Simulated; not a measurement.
# Sm2Cs2Cd2Se6, r2SCAN +U: a self-consistent calculation at fixed positions

Program: an electronic-structure code (development build), plane waves with its own PAW datasets. The cell is strained, with displaced atoms. It was generated, and needn't be a real material.

## Input

Lengths are in Å, energies in eV and positions fractional. Keys for the starting density, mixing and convergence are left out.

```yaml
crystal:
  lattice:
    - [4.331995, -0.027336, 0.000477]
    - [2.216159, -8.001284, 0.050939]
    - [-0.001242, 0.07198, -11.369963]
  atoms:
    - { symbol: Sm, position: [0.022119, 0.987169, 0.003269] }
    - { symbol: Sm, position: [0.055804, 0.963522, 0.4777] }
    - { symbol: Cs, position: [0.716308, 0.489296, 0.745165] }
    - { symbol: Cs, position: [0.295556, 0.449208, 0.23012] }
    - { symbol: Cd, position: [0.454995, 0.063878, 0.756771] }
    - { symbol: Cd, position: [0.510591, 0.913315, 0.263712] }
    - { symbol: Se, position: [0.35885, 0.272037, 0.941505] }
    - { symbol: Se, position: [0.626135, 0.788353, 0.455398] }
    - { symbol: Se, position: [0.673304, 0.739809, 0.034502] }
    - { symbol: Se, position: [0.376147, 0.237235, 0.515356] }
    - { symbol: Se, position: [0.050592, 0.862879, 0.770084] }
    - { symbol: Se, position: [0.935774, 0.126886, 0.250818] }
kpoints:
  mp_grid: { grid: [4, 3, 2], shift: [0.0, 0.0, 0.0] }
magnetization:
  spin_polarized: false
scf:
  occupations: { method: fermi_dirac }
hamiltonian:
  pseudopotentials: { kind: paw }
  xc: r2scan
  hubbard:
    projectors: all-electron-ortho-atomic
    sites: [{ species: Cd, l: d, u_eff: 5.98 }]
basis:
  ecutwfc: 500
```

## Result

- Free energy: -77299.1715 eV per cell, -6441.5976 eV per atom (its zero depends on the PAW datasets)
- Energy extrapolated to zero smearing: -77298.9674 eV per cell
- Valence electrons: 186
- k-points at the start of the run: 14
- Spin: not polarised

Electrons near each atom are the smooth valence density's integral over a sphere (radii in Å: Sm 1.40, Cs 1.40, Cd 1.40, Se 1.40). The spheres may overlap, only waves up to 11 Å⁻¹ are summed, and the values aren't ionic charges.

| Atom | Electrons |
|---|---|
| Sm 1 | 13.57 |
| Sm 2 | 13.78 |
| Cs 3 | 6.68 |
| Cs 4 | 6.69 |
| Cd 5 | 18.68 |
| Cd 6 | 18.81 |
| Se 7 | 15.00 |
| Se 8 | 15.36 |
| Se 9 | 15.00 |
| Se 10 | 14.93 |
| Se 11 | 15.09 |
| Se 12 | 15.12 |

Eigenvalues of the Hubbard occupation matrices (for one spin):

- Cd 5 4d: 1.00 1.00 1.00 1.00 1.00
- Cd 6 4d: 0.99 1.00 1.00 1.00 1.00

Long-wave Fourier components of the smooth valence density, as its integral over the cell times exp(-iG·r), in electrons:

| h k l | d, Å | Re | Im |
|---|---|---|---|
| 0 0 1 | 11.369 | 1.26 | -2.94 |
| 0 1 0 | 7.987 | 68.8 | 4.19 |
| 0 1 -1 | 6.575 | -14.4 | 3.30 |
| 0 1 1 | 6.497 | 0.36 | -3.60 |
| 0 0 2 | 5.685 | -0.10 | 17.8 |
| 0 1 -2 | 4.659 | -12.9 | -7.58 |
| 0 1 2 | 4.604 | -11.8 | 14.3 |
| 1 1 0 | 4.194 | -24.6 | -0.92 |
| 1 0 0 | 4.168 | -20.6 | -6.09 |
| 0 2 0 | 3.993 | -4.25 | 18.2 |
| 1 1 -1 | 3.939 | 22.3 | 4.76 |
| 1 1 1 | 3.930 | -15.7 | 1.61 |
| 1 0 1 | 3.917 | 21.3 | 2.16 |
| 1 0 -1 | 3.909 | -7.27 | 3.19 |

This state isn't known to be the ground state.
